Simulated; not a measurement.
# K3Br3, a composed functional: a self-consistent calculation at fixed positions

Program: an electronic-structure code (development build), plane waves with its own PAW datasets. The cell is strained, with displaced atoms. It was generated, and needn't be a real material.

## Input

Lengths are in Å, energies in eV and positions fractional. Keys for the starting density, mixing and convergence are left out.

```yaml
crystal:
  lattice:
    - [2.369559, 4.037436, -0.018701]
    - [-4.681236, -0.03343, 0.056093]
    - [-0.154139, 0.029653, 12.55064]
  atoms:
    - { symbol: K, position: [0.98839, 0.96074, 0.43727] }
    - { symbol: K, position: [0.948488, 0.983783, 0.768278] }
    - { symbol: K, position: [0.002517, 0.008472, 0.085396] }
    - { symbol: Br, position: [0.642304, 0.263267, 0.606923] }
    - { symbol: Br, position: [0.709721, 0.297973, 0.936411] }
    - { symbol: Br, position: [0.643213, 0.313581, 0.262734] }
kpoints:
  mp_grid: { grid: [3, 3, 1], shift: [0, 0, 0] }
magnetization:
  spin_polarized: false
scf:
  occupations: { method: fermi_dirac, width: 0.0504 }
hamiltonian:
  pseudopotentials: { kind: paw }
  xc: { preset: r2scan0, exx: 0.227 }
total_charge: -2
basis:
  ecutwfc: 500
```

## Result

The hybrid ran on the mesh above. Its free energy and density were then corrected to a 5×5×2 mesh, by adding the change that an r2SCAN run showed between the two meshes.

- Free energy: -13004.0612 eV per cell, -2167.3435 eV per atom (its zero depends on the PAW datasets)
- Valence electrons: 50
- k-points at the start of the run: 5
- Spin: not polarised

Electrons near each atom are the smooth valence density's integral over a sphere (radii in Å: K 1.40, Br 1.40). The spheres may overlap, only waves up to 11 Å⁻¹ are summed, and the values aren't ionic charges.

| Atom | Electrons |
|---|---|
| K 1 | 7.85 |
| K 2 | 7.88 |
| K 3 | 7.87 |
| Br 4 | 6.17 |
| Br 5 | 6.19 |
| Br 6 | 6.16 |

Long-wave Fourier components of the smooth valence density, as its integral over the cell times exp(-iG·r), in electrons:

| h k l | d, Å | Re | Im |
|---|---|---|---|
| 0 0 1 | 12.548 | 0.82 | 0.94 |
| 0 0 2 | 6.274 | 1.18 | -0.11 |
| 0 0 3 | 4.183 | -0.10 | -5.42 |
| 1 -1 0 | 4.070 | 9.19 | -8.56 |
| 1 0 0 | 4.020 | 11.5 | 13.2 |
| 0 1 0 | 4.019 | 14.8 | -10.6 |
| 1 -1 -1 | 3.893 | 2.28 | 2.65 |
| 0 1 1 | 3.854 | -0.17 | -0.11 |
| 1 -1 1 | 3.851 | -3.01 | 1.03 |
| 1 0 1 | 3.834 | -0.53 | 1.50 |
| 1 0 -1 | 3.823 | 3.67 | -0.19 |
| 0 1 -1 | 3.802 | -0.34 | -3.19 |
| 1 -1 -2 | 3.444 | 0.19 | -0.82 |
| 0 1 2 | 3.421 | -0.24 | -0.17 |

This state isn't known to be the ground state.
